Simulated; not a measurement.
# EuGeS3Li2, PBE: a self-consistent calculation at fixed positions

Program: an electronic-structure code (development build), plane waves with its own PAW datasets. The cell is a crystal's, with a point defect. It was generated, and needn't be a real material.

## Input

Lengths are in Å, energies in eV and positions fractional. Keys for the starting density, mixing and convergence are left out.

```yaml
crystal:
  lattice:
    - [-3.363771, 3.317422, 3.959603]
    - [3.310824, -3.291987, 3.892947]
    - [3.388626, 3.316842, -3.937974]
  atoms:
    - { symbol: Eu, position: [0.999897, 0.007314, 0.00685] }
    - { symbol: Ge, position: [0.499903, 0.504051, 0.990715] }
    - { symbol: S, position: [0.476434, 0.473274, 0.617684] }
    - { symbol: S, position: [0.547568, 0.157737, 0.019255] }
    - { symbol: S, position: [0.139656, 0.544812, 0.998819] }
    - { symbol: Li, position: [0.750418, 0.254967, 0.50392] }
    - { symbol: Li, position: [0.247795, 0.725001, 0.483927] }
kpoints:
  mp_grid: { grid: [4, 4, 4], shift: [0.0, 0.5, 0.5] }
magnetization:
  spin_polarized: false
scf:
  occupations: { method: gaussian, width: 0.0575 }
  lower_state_search: "off"
hamiltonian:
  pseudopotentials: { kind: paw }
  xc: pbe
total_charge: 1
basis:
  ecutwfc: 420
```

## Result

- Free energy: -16181.9583 eV per cell, -2311.7083 eV per atom (its zero depends on the PAW datasets)
- Energy extrapolated to zero smearing: -16181.9288 eV per cell
- Valence electrons: 54
- k-points at the start of the run: 32
- Spin: not polarised

Electrons near each atom are the smooth valence density's integral over a sphere (radii in Å: Eu 1.40, Ge 1.40, S 1.32, Li 1.40). The spheres may overlap, only waves up to 11 Å⁻¹ are summed, and the values aren't ionic charges.

| Atom | Electrons |
|---|---|
| Eu 1 | 14.52 |
| Ge 2 | 13.08 |
| S 3 | 5.37 |
| S 4 | 5.29 |
| S 5 | 5.28 |
| Li 6 | 2.62 |
| Li 7 | 2.58 |

Long-wave Fourier components of the smooth valence density, as its integral over the cell times exp(-iG·r), in electrons:

| h k l | d, Å | Re | Im |
|---|---|---|---|
| 1 0 -1 | 5.130 | 3.00 | 2.11 |
| 1 0 0 | 5.084 | -4.73 | -2.84 |
| 0 1 0 | 5.063 | -5.64 | -3.66 |
| 0 1 -1 | 5.051 | 2.98 | 2.41 |
| 0 0 1 | 4.731 | 25.6 | 2.35 |
| 1 -1 0 | 4.696 | 17.2 | 0.74 |
| 1 1 -1 | 3.926 | 13.4 | 2.54 |
| 1 -1 -1 | 3.349 | 17.3 | -2.20 |
| 1 -1 1 | 3.317 | 16.9 | 2.88 |
| 2 0 -1 | 3.033 | 23.5 | -6.60 |
| 1 1 -2 | 3.029 | 20.1 | 6.48 |
| 1 1 0 | 3.014 | 23.5 | 5.22 |
| 0 2 -1 | 2.991 | 22.9 | -7.59 |
| 1 0 -2 | 2.810 | -1.09 | -2.28 |

A later search on this cell and these settings reached a state 1.1 meV per atom lower, so the state above isn't the ground state.
